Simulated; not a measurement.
# Na2MgC2O6, PBE: a self-consistent calculation at fixed positions

Program: an electronic-structure code (development build), plane waves with its own PAW datasets. The cell is strained, with displaced atoms. It was generated, and needn't be a real material.

## Input

Lengths are in Å, energies in eV and positions fractional. Keys for the starting density, mixing and convergence are left out.

```yaml
crystal:
  lattice:
    - [4.739858, 0.069518, -0.014868]
    - [-2.309725, 4.363456, -0.134076]
    - [-2.366313, 1.250495, 5.33082]
  atoms:
    - { symbol: Na, position: [0.198231, 0.812173, 0.587514] }
    - { symbol: Na, position: [0.802586, 0.182207, 0.425786] }
    - { symbol: Mg, position: [0.019613, 0.992831, 0.008801] }
    - { symbol: C, position: [0.408569, 0.58001, 0.222576] }
    - { symbol: C, position: [0.583644, 0.419504, 0.785328] }
    - { symbol: O, position: [0.704131, 0.668212, 0.235406] }
    - { symbol: O, position: [0.315607, 0.798344, 0.227706] }
    - { symbol: O, position: [0.200309, 0.308035, 0.216418] }
    - { symbol: O, position: [0.29335, 0.32192, 0.765081] }
    - { symbol: O, position: [0.702563, 0.216182, 0.774407] }
    - { symbol: O, position: [0.79238, 0.704823, 0.776268] }
kpoints:
  mp_grid: { grid: [5, 4, 4], shift: [0.0, 0.5, 0.5] }
magnetization:
  spin_polarized: false
scf:
  occupations: { method: methfessel_paxton, width: 0.2907 }
  lower_state_search: "off"
hamiltonian:
  pseudopotentials: { kind: paw }
  xc: pbe
basis:
  ecutwfc: 420
```

## Result

- Free energy: -8807.8475 eV per cell, -800.7134 eV per atom (its zero depends on the PAW datasets)
- Energy extrapolated to zero smearing: -8807.8475 eV per cell
- Valence electrons: 72
- k-points at the start of the run: 40
- Spin: not polarised

Electrons near each atom are the smooth valence density's integral over a sphere (radii in Å: Na 1.40, Mg 1.40, C 1.06, O 0.95). The spheres may overlap, only waves up to 11 Å⁻¹ are summed, and the values aren't ionic charges.

| Atom | Electrons |
|---|---|
| Na 1 | 8.35 |
| Na 2 | 8.38 |
| Mg 3 | 10.03 |
| C 4 | 6.04 |
| C 5 | 5.94 |
| O 6 | 6.05 |
| O 7 | 5.96 |
| O 8 | 6.04 |
| O 9 | 6.12 |
| O 10 | 5.88 |
| O 11 | 5.99 |

Long-wave Fourier components of the smooth valence density, as the integral over the cell of the density times exp(-iG·r), in electrons:

| h k l | d, Å | Re | Im |
|---|---|---|---|
| 0 0 1 | 5.362 | 0.76 | 0.12 |
| 0 1 0 | 4.307 | 3.76 | 0.33 |
| 1 0 0 | 4.046 | 4.70 | -0.78 |
| 1 -1 -1 | 3.967 | 4.98 | -1.17 |
| 1 0 -1 | 3.793 | 7.83 | -1.41 |
| 0 1 1 | 3.751 | 6.31 | 0.07 |
| 1 -1 0 | 3.708 | 7.20 | -0.62 |
| 0 1 -1 | 3.067 | -3.06 | 0.28 |
| 1 0 1 | 2.860 | -1.49 | -1.12 |
| 1 -1 -2 | 2.841 | -2.03 | -0.44 |
| 0 0 2 | 2.681 | -13.9 | -1.38 |
| 1 0 -2 | 2.604 | 28.5 | 0.94 |
| 1 -1 1 | 2.570 | 26.1 | -1.69 |
| 1 1 0 | 2.522 | 14.6 | -0.98 |

This state isn't known to be the ground state.
